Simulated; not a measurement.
# Zr2Ti2As2, PBE: a self-consistent calculation at fixed positions

Program: an electronic-structure code (development build), plane waves with its own PAW datasets. The cell matches entry 4000091 of the Crystallography Open Database, at 1.017 times its volume per atom.

## Input

Lengths are in Å, energies in eV and positions fractional. Keys for the starting density, mixing and convergence are left out.

```yaml
crystal:
  lattice:
    - [0.0, 3.813835, 0.0]
    - [3.813835, 0.0, 0.0]
    - [1.906918, 1.906918, -7.442047]
  atoms:
    - { symbol: Zr, position: [0.32097, 0.32097, 0.35806] }
    - { symbol: Zr, position: [0.67903, 0.67903, 0.64194] }
    - { symbol: Ti, position: [0.5, 0.0, 0.0] }
    - { symbol: Ti, position: [0.0, 0.5, 0.0] }
    - { symbol: As, position: [0.13029, 0.13029, 0.73942] }
    - { symbol: As, position: [0.86971, 0.86971, 0.26058] }
kpoints:
  mp_grid: { grid: [5, 5, 3], shift: [0.0, 0.0, 0.0] }
magnetization:
  spin_polarized: false
scf:
  occupations: { method: fermi_dirac }
  lower_state_search: "off"
hamiltonian:
  pseudopotentials: { kind: paw }
  xc: pbe
basis:
  ecutwfc: 420
```

## Result

- Free energy: -23085.3094 eV per cell, -3847.5516 eV per atom (its zero depends on the PAW datasets)
- Energy extrapolated to zero smearing: -23085.2534 eV per cell
- Valence electrons: 78
- k-points at the start of the run: 24
- Spin: not polarised

Electrons near each atom are the smooth valence density's integral over a sphere (radii in Å: Zr 1.40, Ti 1.40, As 1.40). The spheres may overlap, only waves up to 11 Å⁻¹ are summed, and the values aren't ionic charges.

| Atom | Electrons |
|---|---|
| Zr 1 | 10.04 |
| Zr 2 | 10.04 |
| Ti 3 | 11.09 |
| Ti 4 | 11.09 |
| As 5 | 14.43 |
| As 6 | 14.43 |

Long-wave Fourier components of the smooth valence density, as its integral over the cell times exp(-iG·r), in electrons:

| h k l | d, Å | Re | Im |
|---|---|---|---|
| 0 0 1 | 7.442 | 6.84 | 0.00 |
| 0 0 2 | 3.721 | -8.53 | 0.00 |
| 0 1 0 | 3.695 | 9.09 | 0.00 |
| 0 1 1 | 3.695 | 9.09 | 0.00 |
| 1 0 0 | 3.695 | 9.09 | 0.00 |
| 1 0 1 | 3.695 | 9.09 | 0.00 |
| 0 1 2 | 3.024 | -4.16 | 0.00 |
| 0 1 -1 | 3.024 | -4.16 | 0.00 |
| 1 0 2 | 3.024 | -4.16 | 0.00 |
| 1 0 -1 | 3.024 | -4.16 | 0.00 |
| 1 1 1 | 2.697 | 15.8 | 0.00 |
| 1 -1 0 | 2.697 | 15.8 | 0.00 |
| 1 1 0 | 2.535 | -19.6 | 0.00 |
| 1 1 2 | 2.535 | -19.6 | 0.00 |

This state isn't known to be the ground state.
